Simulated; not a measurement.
# Tl2, RPBE: a self-consistent calculation at fixed positions

Program: an electronic-structure code (development build), plane waves with its own PAW datasets. The cell is a slab in vacuum. It was generated, and needn't be a real material.

## Input

Lengths are in Å, energies in eV and positions fractional. Keys for the starting density, mixing and convergence are left out.

```yaml
crystal:
  lattice:
    - [3.471694, 0.0, 0.0]
    - [-1.721193, 2.896169, 0.0]
    - [0.0, 0.0, 19.8537118]
  atoms:
    - { symbol: Tl, position: [0.543022, 0.819027, 0.57186847] }
    - { symbol: Tl, position: [0.667463, 0.314478, 0.42813153] }
kpoints:
  mp_grid: { grid: [6, 6, 1], shift: [0.5, 0.5, 0.0] }
magnetization:
  spin_polarized: false
scf:
  occupations: { method: fermi_dirac, width: 0.0379 }
  lower_state_search: "off"
hamiltonian:
  pseudopotentials: { kind: paw }
  xc: rpbe
efield:
  axis: 3
  dipole_correction: true
  amplitude: -0.045
basis:
  ecutwfc: 420
```

## Result

- Free energy: -22917.9330 eV per cell, -11458.9665 eV per atom (its zero depends on the PAW datasets)
- Energy extrapolated to zero smearing: -22917.9294 eV per cell
- Valence electrons: 26
- k-points at the start of the run: 18
- Spin: not polarised

Electrons near each atom are the smooth valence density's integral over a sphere (radii in Å: Tl 1.40). The spheres may overlap, only waves up to 11 Å⁻¹ are summed, and the values aren't ionic charges.

| Atom | Electrons |
|---|---|
| Tl 1 | 11.23 |
| Tl 2 | 11.23 |

Long-wave Fourier components of the smooth valence density, as its integral over the cell times exp(-iG·r), in electrons:

| h k l | d, Å | Re | Im |
|---|---|---|---|
| 0 0 1 | 19.854 | -23.0 | 0.00 |
| 0 0 2 | 9.927 | 15.0 | 0.00 |
| 0 0 3 | 6.618 | -4.81 | 0.00 |
| 0 0 4 | 4.963 | -4.69 | 0.00 |
| 0 0 5 | 3.971 | 11.2 | 0.00 |
| 0 0 6 | 3.309 | -13.9 | 0.00 |
| 1 0 0 | 2.984 | -9.97 | 7.76 |
| 1 -1 0 | 2.971 | -5.22 | 1.29 |
| 1 0 1 | 2.951 | 10.6 | -8.27 |
| 1 0 -1 | 2.951 | 7.10 | -5.52 |
| 1 -1 1 | 2.938 | -0.60 | 0.15 |
| 1 -1 -1 | 2.938 | 9.88 | -2.44 |
| 0 1 0 | 2.896 | 0.18 | -0.08 |
| 0 1 1 | 2.866 | -5.34 | 2.38 |

This state isn't known to be the ground state.
